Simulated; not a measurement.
# Nd2N2, PBE +U: a self-consistent calculation at fixed positions

Program: an electronic-structure code (development build), plane waves with its own PAW datasets. The cell is a known structure type with other elements put in, at an estimated volume. It was generated, and needn't be a real material.

## Input

Lengths are in Å, energies in eV and positions fractional. Keys for the starting density, mixing and convergence are left out.

```yaml
crystal:
  lattice:
    - [5.01942818, 2.50971409, 2.50971409]
    - [2.50971409, 5.01942818, 2.50971409]
    - [2.50971409, 2.50971409, 5.01942818]
  atoms:
    - { symbol: Nd, position: [0.0, 0.0, 0.0], spin: 3.0 }
    - { symbol: Nd, position: [0.5, 0.5, 0.5], spin: 3.0 }
    - { symbol: "N", position: [0.25, 0.25, 0.25] }
    - { symbol: "N", position: [0.75, 0.75, 0.75] }
kpoints:
  mp_grid: { grid: [6, 6, 6], shift: [0.0, 0.0, 0.0] }
magnetization:
  spin_polarized: true
scf:
  occupations: { method: fermi_dirac, width: 0.0215 }
hamiltonian:
  pseudopotentials: { kind: paw }
  xc: pbe
  hubbard:
    projectors: all-electron-ortho-atomic
    sites: [{ species: Nd, l: f, u_eff: 5.61 }]
basis:
  ecutwfc: 420
```

## Result

- Free energy: -15433.8099 eV per cell, -3858.4525 eV per atom (its zero depends on the PAW datasets)
- Energy extrapolated to zero smearing: -15433.8095 eV per cell
- Valence electrons: 38
- k-points at the start of the run: 112 (the crystal's symmetry wasn't imposed)
- Spin: collinear
- Total spin moment of the cell: about 6.0 μB

Electrons near each atom are the smooth valence density's integral over a sphere (radii in Å: Nd 1.40, N 1.02). The spheres may overlap, only waves up to 11 Å⁻¹ are summed, and the values aren't ionic charges. The spin moments are the program's own, from other spheres that don't overlap.

| Atom | Electrons | Spin moment, μB |
|---|---|---|
| Nd 1 | 11.63 | 2.92 |
| Nd 2 | 11.63 | 2.92 |
| N 3 | 4.82 | -0.11 |
| N 4 | 4.82 | -0.11 |

Long-wave Fourier components of the smooth valence density, as its integral over the cell times exp(-iG·r), in electrons:

| h k l | d, Å | Re | Im |
|---|---|---|---|
| 0 1 1 | 2.898 | 5.70 | 0.00 |
| 1 0 1 | 2.898 | 5.70 | 0.00 |
| 1 1 0 | 2.898 | 5.70 | 0.00 |
| 2 2 2 | 2.898 | 5.70 | 0.00 |
| 1 1 2 | 2.510 | 16.0 | 0.00 |
| 1 2 1 | 2.510 | 16.0 | 0.00 |
| 2 1 1 | 2.510 | 16.0 | 0.00 |
| 0 1 -1 | 1.775 | 7.43 | 0.00 |
| 1 0 -1 | 1.775 | 7.43 | 0.00 |
| 1 -1 0 | 1.775 | 7.43 | 0.00 |
| 2 3 3 | 1.775 | 7.43 | 0.00 |
| 3 2 3 | 1.775 | 7.43 | 0.00 |
| 3 3 2 | 1.775 | 7.43 | 0.00 |
| 0 0 2 | 1.513 | 0.13 | 0.00 |

This state isn't known to be the ground state. An open f shell has many self-consistent states, and a run often ends in a higher one.
